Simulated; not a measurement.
# PdTe2, a composed functional: a self-consistent calculation at fixed positions

Program: an electronic-structure code (development build), plane waves with its own PAW datasets. The cell matches entry 9009115 of the Crystallography Open Database, at 1.014 times its volume per atom.

## Input

Lengths are in Å, energies in eV and positions fractional. Keys for the starting density, mixing and convergence are left out.

```yaml
crystal:
  lattice:
    - [4.05570351, 0.0, 0.0]
    - [-2.02785175, 3.51234072, 0.0]
    - [0.0, 0.0, 5.15058772]
  atoms:
    - { symbol: Pd, position: [0.0, 0.0, 0.0] }
    - { symbol: Te, position: [0.33333, 0.66667, 0.25] }
    - { symbol: Te, position: [0.66667, 0.33333, 0.75] }
kpoints:
  mp_grid: { grid: [5, 5, 4], shift: [0.0, 0.0, 0.5] }
magnetization:
  spin_polarized: false
scf:
  occupations: { method: fermi_dirac }
  lower_state_search: "off"
hamiltonian:
  pseudopotentials: { kind: paw }
  xc: { exchange: { pbe: 0.81, rpw86: 0.19 }, correlation: lda }
basis:
  ecutwfc: 420
```

## Result

- Free energy: -21131.7536 eV per cell, -7043.9179 eV per atom (its zero depends on the PAW datasets)
- Energy extrapolated to zero smearing: -21131.7376 eV per cell
- Valence electrons: 50
- k-points at the start of the run: 14
- Spin: not polarised

Electrons near each atom are the smooth valence density's integral over a sphere (radii in Å: Pd 1.40, Te 1.40). The spheres may overlap, only waves up to 11 Å⁻¹ are summed, and the values aren't ionic charges.

| Atom | Electrons |
|---|---|
| Pd 1 | 17.52 |
| Te 2 | 14.15 |
| Te 3 | 14.15 |

Long-wave Fourier components of the smooth valence density, as its integral over the cell times exp(-iG·r), in electrons:

| h k l | d, Å | Re | Im |
|---|---|---|---|
| 0 0 1 | 5.151 | 15.3 | 0.00 |
| 1 0 0 | 3.512 | 2.42 | 0.00 |
| 1 -1 0 | 3.512 | 2.42 | 0.00 |
| 0 1 0 | 3.512 | 2.42 | 0.00 |
| 0 1 1 | 2.902 | 27.1 | 0.00 |
| 0 1 -1 | 2.902 | -4.45 | 0.00 |
| 1 0 1 | 2.902 | -4.45 | 0.00 |
| 1 0 -1 | 2.902 | 27.1 | 0.00 |
| 1 -1 1 | 2.902 | 27.1 | 0.00 |
| 1 -1 -1 | 2.902 | -4.45 | 0.00 |
| 0 0 2 | 2.575 | -6.07 | 0.00 |
| 1 0 2 | 2.077 | 14.1 | 0.00 |
| 1 0 -2 | 2.077 | 14.1 | 0.00 |
| 0 1 2 | 2.077 | 14.1 | 0.00 |

This state isn't known to be the ground state.
